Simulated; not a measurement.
# Cu2Cr2O4, RPBE with spin-orbit coupling: a self-consistent calculation at fixed positions

Program: an electronic-structure code (development build), plane waves with its own PAW datasets. The cell is a known structure type with other elements put in, then strained and with its atoms displaced. It was generated, and needn't be a real material.

## Input

Lengths are in Å, energies in eV and positions fractional. Keys for the starting density, mixing and convergence are left out.

```yaml
crystal:
  lattice:
    - [1.527266, 2.610224, 0.010283]
    - [-1.561532, 2.630008, 0.017879]
    - [-0.026838, 0.05745, 10.773779]
  atoms:
    - { symbol: Cu, position: [0.340032, 0.366172, 0.260145], spin: 1, spin_axis: [-0.00249, 0.00533, 0.99998] }
    - { symbol: Cu, position: [0.679667, 0.631062, 0.755649], spin: 1, spin_axis: [-0.00249, 0.00533, 0.99998] }
    - { symbol: Cr, position: [0.027312, 0.982233, 0.996775], spin: 3, spin_axis: [-0.00249, 0.00533, 0.99998] }
    - { symbol: Cr, position: [0.052899, 0.991166, 0.504938], spin: 3, spin_axis: [-0.00249, 0.00533, 0.99998] }
    - { symbol: O, position: [0.364323, 0.335863, 0.092582] }
    - { symbol: O, position: [0.624405, 0.69324, 0.589173] }
    - { symbol: O, position: [0.363739, 0.343035, 0.401624] }
    - { symbol: O, position: [0.649419, 0.698218, 0.90491] }
kpoints:
  mp_grid: { grid: [7, 7, 2], shift: [0.5, 0.0, 0.5] }
magnetization:
  noncollinear: true
  spin_orbit: true
scf:
  occupations: { method: fermi_dirac }
hamiltonian:
  pseudopotentials: { kind: paw_fr }
  xc: rpbe
basis:
  ecutwfc: 420
```

## Result

- Free energy: -22301.7783 eV per cell, -2787.7223 eV per atom (its zero depends on the PAW datasets)
- Energy extrapolated to zero smearing: -22301.7774 eV per cell
- Valence electrons: 90
- k-points at the start of the run: 98
- Spin: spinor wavefunctions
- Total spin moment of the cell: about (0.0, 0.0, 6.0) μB

Electrons near each atom are the smooth valence density's integral over a sphere (radii in Å: Cu 1.40, Cr 1.40, O 0.95). The spheres may overlap, only waves up to 11 Å⁻¹ are summed, and the values aren't ionic charges. The spin moments are the program's own, under a smooth weight round each atom that overlaps its neighbours', so an atom can show some of a neighbour's spin and they needn't add up to the total.

| Atom | Electrons | Spin moment (x, y, z), μB |
|---|---|---|
| Cu 1 | 20.25 | 0.00, 0.00, 0.00 |
| Cu 2 | 19.83 | 0.00, 0.00, 0.04 |
| Cr 3 | 13.88 | 0.00, 0.02, 2.64 |
| Cr 4 | 14.08 | -0.01, 0.01, 2.62 |
| O 5 | 5.76 | 0.00, 0.00, 0.29 |
| O 6 | 5.84 | 0.00, 0.00, 0.44 |
| O 7 | 6.01 | 0.00, 0.00, 0.24 |
| O 8 | 5.93 | 0.00, 0.00, 0.34 |

Long-wave Fourier components of the smooth valence density, as its integral over the cell times exp(-iG·r), in electrons:

| h k l | d, Å | Re | Im |
|---|---|---|---|
| 0 0 1 | 10.773 | -0.52 | 0.49 |
| 0 0 2 | 5.387 | -1.97 | 3.48 |
| 0 0 3 | 3.591 | 1.31 | 1.48 |
| 0 0 4 | 2.693 | 32.7 | -6.71 |
| 0 1 0 | 2.676 | -8.43 | 2.10 |
| 1 0 0 | 2.646 | -7.34 | -3.41 |
| 1 1 0 | 2.620 | 1.56 | -1.63 |
| 0 1 1 | 2.603 | -27.6 | 2.49 |
| 0 1 -1 | 2.591 | 28.3 | 0.07 |
| 1 0 1 | 2.570 | -29.0 | 4.64 |
| 1 0 -1 | 2.569 | 31.0 | 0.75 |
| 1 1 1 | 2.552 | 33.0 | -0.87 |
| 1 1 -1 | 2.539 | -33.5 | 2.72 |
| 0 1 2 | 2.406 | 31.0 | -0.08 |

This state isn't known to be the ground state.
